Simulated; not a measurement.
# CuK2Cr, r2SCANh: a self-consistent calculation at fixed positions

Program: an electronic-structure code (development build), plane waves with its own PAW datasets. The cell is a known structure type with other elements put in, then strained and with its atoms displaced. It was generated, and needn't be a real material.

## Input

Lengths are in Å, energies in eV and positions fractional. Keys for the starting density, mixing and convergence are left out.

```yaml
crystal:
  lattice:
    - [4.117284, -0.00538, -0.004488]
    - [-2.063301, 3.633438, -0.012689]
    - [-0.005497, -2.45355, 7.875688]
  atoms:
    - { symbol: Cu, position: [0.007151, 0.992012, 0.998316] }
    - { symbol: K, position: [0.104877, 0.199326, 0.32573] }
    - { symbol: K, position: [0.901263, 0.801719, 0.678437] }
    - { symbol: Cr, position: [0.503788, 0.003442, 0.499875] }
kpoints:
  mp_grid: { grid: [3, 3, 1], shift: [0, 0, 0] }
magnetization:
  spin_polarized: false
scf:
  occupations: { method: fermi_dirac }
hamiltonian:
  pseudopotentials: { kind: paw }
  xc: r2scanh
basis:
  ecutwfc: 500
```

## Result

The hybrid ran on the mesh above. Its free energy and density were then corrected to a 5×5×3 mesh, by adding the change that an r2SCAN run showed between the two meshes.

- Free energy: -13086.0783 eV per cell, -3271.5196 eV per atom (its zero depends on the PAW datasets)
- Valence electrons: 51
- k-points at the start of the run: 5
- Spin: not polarised

Electrons near each atom are the smooth valence density's integral over a sphere (radii in Å: Cu 1.40, K 1.40, Cr 1.40). The spheres may overlap, only waves up to 11 Å⁻¹ are summed, and the values aren't ionic charges.

| Atom | Electrons |
|---|---|
| Cu 1 | 18.15 |
| K 2 | 8.06 |
| K 3 | 8.06 |
| Cr 4 | 13.10 |

Long-wave Fourier components of the smooth valence density, as its integral over the cell times exp(-iG·r), in electrons:

| h k l | d, Å | Re | Im |
|---|---|---|---|
| 0 0 1 | 7.865 | -2.05 | 0.28 |
| 0 0 2 | 3.933 | 19.9 | 0.55 |
| 0 1 -1 | 3.593 | 13.3 | 0.94 |
| 1 -1 0 | 3.544 | 14.5 | -1.61 |
| 1 0 0 | 3.534 | 14.3 | -0.63 |
| 0 1 0 | 3.462 | 29.3 | 0.54 |
| 1 -1 1 | 3.433 | 27.2 | -1.36 |
| 1 0 -1 | 3.429 | 27.6 | -1.12 |
| 0 1 -2 | 3.103 | 14.7 | -0.02 |
| 1 -1 -1 | 3.061 | 15.3 | -1.56 |
| 1 0 1 | 3.051 | 15.2 | -0.43 |
| 0 1 1 | 2.866 | -4.25 | 1.22 |
| 1 0 -2 | 2.859 | -3.94 | -0.78 |
| 1 -1 2 | 2.858 | -3.85 | -0.67 |

This state isn't known to be the ground state.
